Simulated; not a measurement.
# B5Rh3Ca2, a composed functional: a self-consistent calculation at fixed positions

Program: an electronic-structure code (development build), plane waves with its own PAW datasets. The cell is a known structure type with other elements put in, then strained and with its atoms displaced. It was generated, and needn't be a real material.

## Input

Lengths are in Å, energies in eV and positions fractional. Keys for the starting density, mixing and convergence are left out.

```yaml
crystal:
  lattice:
    - [-0.000674, 4.078758, 0.00077]
    - [0.569598, -2.03849, 5.207461]
    - [6.669296, -2.040482, -0.003539]
  atoms:
    - { symbol: B, position: [0.385629, 0.994472, 0.289329] }
    - { symbol: B, position: [0.106464, 0.007491, 0.703069] }
    - { symbol: B, position: [0.474832, 0.990255, 0.889982] }
    - { symbol: B, position: [0.588633, 0.005477, 0.09852] }
    - { symbol: B, position: [0.692288, 0.499642, 0.504399] }
    - { symbol: Rh, position: [0.878489, 0.869931, 0.399698] }
    - { symbol: Rh, position: [0.608822, 0.139434, 0.603089] }
    - { symbol: Rh, position: [0.018079, 0.009382, 0.995442] }
    - { symbol: Ca, position: [0.061888, 0.443215, 0.2429] }
    - { symbol: Ca, position: [0.376292, 0.554704, 0.763618] }
kpoints:
  mp_grid: { grid: [3, 2, 2], shift: [0, 0, 0] }
magnetization:
  spin_polarized: false
scf:
  occupations: { method: fermi_dirac }
hamiltonian:
  pseudopotentials: { kind: paw }
  xc:
    exchange: pbe
    correlation: pbe
    exx: { coeff: 0.237, omega: 0.271 }
basis:
  ecutwfc: 420
```

## Result

The hybrid ran on the mesh above. Its free energy and density were then corrected to a 5×4×3 mesh, by adding the change that a PBE run showed between the two meshes.

- Free energy: -23632.1759 eV per cell, -2363.2176 eV per atom (its zero depends on the PAW datasets)
- Valence electrons: 86
- k-points at the start of the run: 8
- Spin: not polarised

Electrons near each atom are the smooth valence density's integral over a sphere (radii in Å: B 1.15, Rh 1.40, Ca 1.40). The spheres may overlap, only waves up to 11 Å⁻¹ are summed, and the values aren't ionic charges.

| Atom | Electrons |
|---|---|
| B 1 | 2.92 |
| B 2 | 3.00 |
| B 3 | 3.72 |
| B 4 | 3.64 |
| B 5 | 2.97 |
| Rh 6 | 16.65 |
| Rh 7 | 16.71 |
| Rh 8 | 16.80 |
| Ca 9 | 8.45 |
| Ca 10 | 8.46 |

Long-wave Fourier components of the smooth valence density, as its integral over the cell times exp(-iG·r), in electrons:

| h k l | d, Å | Re | Im |
|---|---|---|---|
| 0 0 1 | 6.630 | -8.13 | 0.82 |
| 0 1 0 | 5.208 | 25.9 | -1.49 |
| 0 1 1 | 4.329 | 9.92 | -0.17 |
| 0 1 -1 | 3.896 | -4.40 | -0.49 |
| 1 0 0 | 3.690 | 9.19 | 8.06 |
| 1 -1 -1 | 3.690 | 8.54 | 9.55 |
| 1 0 -1 | 3.614 | 7.35 | 3.42 |
| 1 -1 0 | 3.613 | 7.86 | 3.48 |
| 0 0 2 | 3.315 | 5.96 | 0.91 |
| 0 1 2 | 2.945 | 6.32 | 0.20 |
| 1 -1 -2 | 2.939 | 13.6 | -29.5 |
| 1 0 1 | 2.938 | 11.7 | -29.5 |
| 1 0 -2 | 2.827 | 7.11 | -1.77 |
| 1 -1 1 | 2.825 | 7.63 | 0.23 |

This state isn't known to be the ground state.
